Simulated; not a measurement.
# Ni3H, PBE0: a self-consistent calculation at fixed positions

Program: an electronic-structure code (development build), plane waves with its own PAW datasets. The cell is a known structure type with other elements put in, at an estimated volume. It was generated, and needn't be a real material.

## Input

Lengths are in Å, energies in eV and positions fractional. Keys for the starting density, mixing and convergence are left out.

```yaml
crystal:
  lattice:
    - [0.0, 3.303299, 0.0]
    - [3.303299, 0.0, 0.0]
    - [1.651649, 1.651649, -3.368952]
  atoms:
    - { symbol: Ni, position: [0.5, 0.5, 0.0], spin: 2.0 }
    - { symbol: H, position: [0.0, 0.0, 0.0] }
    - { symbol: Ni, position: [0.75, 0.25, 0.5], spin: 2.0 }
    - { symbol: Ni, position: [0.25, 0.75, 0.5], spin: 2.0 }
kpoints:
  mp_grid: { grid: [6, 6, 5], shift: [0, 0, 0] }
magnetization:
  spin_polarized: true
scf:
  occupations: { method: fermi_dirac }
hamiltonian:
  pseudopotentials: { kind: paw }
  xc: pbe0
basis:
  ecutwfc: 420
```

## Result

- Free energy: -17527.3541 eV per cell, -4381.8385 eV per atom (its zero depends on the PAW datasets)
- Energy extrapolated to zero smearing: -17527.3520 eV per cell
- Valence electrons: 55
- k-points at the start of the run: 55
- Spin: collinear
- Total spin moment of the cell: about 2.6 μB

Electrons near each atom are the smooth valence density's integral over a sphere (radii in Å: Ni 1.38, H 0.66). The spheres may overlap, only waves up to 11 Å⁻¹ are summed, and the values aren't ionic charges. The spin moments are the program's own, from other spheres that don't overlap.

| Atom | Electrons | Spin moment, μB |
|---|---|---|
| Ni 1 | 17.83 | 0.99 |
| H 2 | 0.50 | 0.01 |
| Ni 3 | 17.92 | 0.84 |
| Ni 4 | 17.92 | 0.84 |

Long-wave Fourier components of the smooth valence density, as its integral over the cell times exp(-iG·r), in electrons:

| h k l | d, Å | Re | Im |
|---|---|---|---|
| 0 0 1 | 3.369 | -13.7 | 0.00 |
| 0 1 0 | 2.966 | -13.0 | -0.02 |
| 0 1 1 | 2.966 | -13.0 | 0.02 |
| 1 0 0 | 2.966 | -13.0 | -0.02 |
| 1 0 1 | 2.966 | -13.0 | 0.02 |
| 1 1 1 | 2.336 | -11.4 | 0.00 |
| 1 -1 0 | 2.336 | -11.4 | 0.00 |
| 1 1 0 | 1.919 | 30.7 | -0.01 |
| 1 -1 1 | 1.919 | 30.7 | 0.01 |
| 1 -1 -1 | 1.919 | 30.7 | -0.01 |
| 1 1 2 | 1.919 | 30.7 | 0.01 |
| 0 1 -1 | 1.857 | -9.60 | 0.03 |
| 1 0 -1 | 1.857 | -9.60 | 0.03 |
| 0 1 2 | 1.857 | -9.61 | -0.03 |

This state isn't known to be the ground state.
